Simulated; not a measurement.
# Ga4Ru2, a composed functional: a self-consistent calculation at fixed positions

Program: an electronic-structure code (development build), plane waves with its own PAW datasets. The cell is a known structure type with other elements put in, at an estimated volume. It was generated, and needn't be a real material.

## Input

Lengths are in Å, energies in eV and positions fractional. Keys for the starting density, mixing and convergence are left out.

```yaml
crystal:
  lattice:
    - [5.64148208, 0.0, 0.0]
    - [0.0, 3.47962295, 0.0]
    - [0.0, 0.0, 4.91276547]
  atoms:
    - { symbol: Ga, position: [0.059, 0.25, 0.639], spin: 0.0 }
    - { symbol: Ga, position: [0.441, 0.25, 0.639], spin: 0.0 }
    - { symbol: Ga, position: [0.559, 0.75, 0.361], spin: 0.0 }
    - { symbol: Ga, position: [0.941, 0.75, 0.361], spin: 0.0 }
    - { symbol: Ru, position: [0.25, 0.25, 0.1508], spin: 2.0 }
    - { symbol: Ru, position: [0.75, 0.75, 0.8492], spin: -2.0 }
kpoints:
  mp_grid: { grid: [3, 5, 4], shift: [0, 0, 0] }
magnetization:
  spin_polarized: true
scf:
  occupations: { method: fermi_dirac, width: 0.0123 }
hamiltonian:
  pseudopotentials: { kind: paw }
  xc:
    exchange: pbe
    correlation: pbe
    exx: { coeff: 0.488, omega: 0.187 }
basis:
  ecutwfc: 420
```

## Result

- Free energy: -26898.5015 eV per cell, -4483.0836 eV per atom (its zero depends on the PAW datasets)
- Energy extrapolated to zero smearing: -26898.5014 eV per cell
- Valence electrons: 84
- k-points at the start of the run: 18
- Spin: collinear
- Total spin moment of the cell: about 0.1 μB

Electrons near each atom are the smooth valence density's integral over a sphere (radii in Å: Ga 1.40, Ru 1.40). The spheres may overlap, only waves up to 11 Å⁻¹ are summed, and the values aren't ionic charges. The spin moments are the program's own, from other spheres that don't overlap.

| Atom | Electrons | Spin moment, μB |
|---|---|---|
| Ga 1 | 12.59 | 0.00 |
| Ga 2 | 12.59 | 0.00 |
| Ga 3 | 12.59 | 0.01 |
| Ga 4 | 12.59 | 0.01 |
| Ru 5 | 15.05 | 0.34 |
| Ru 6 | 15.06 | -0.23 |

Long-wave Fourier components of the smooth valence density, as the integral over the cell of the density times exp(-iG·r), in electrons:

| h k l | d, Å | Re | Im |
|---|---|---|---|
| 0 0 1 | 4.913 | -13.1 | 0.00 |
| 1 0 1 | 3.705 | -7.39 | 0.00 |
| 1 0 -1 | 3.705 | 7.39 | 0.00 |
| 1 1 0 | 2.962 | -32.1 | 0.00 |
| 1 -1 0 | 2.962 | 32.1 | 0.00 |
| 0 1 1 | 2.840 | 12.0 | 0.00 |
| 0 1 -1 | 2.840 | -12.0 | 0.00 |
| 2 0 0 | 2.821 | 7.69 | 0.00 |
| 1 1 1 | 2.536 | -1.55 | 0.00 |
| 1 1 -1 | 2.536 | -1.55 | 0.00 |
| 1 -1 1 | 2.536 | 1.55 | 0.00 |
| 1 -1 -1 | 2.536 | 1.55 | 0.00 |
| 0 0 2 | 2.456 | -10.8 | 0.01 |
| 2 0 1 | 2.446 | -24.1 | 0.00 |

This state isn't known to be the ground state.
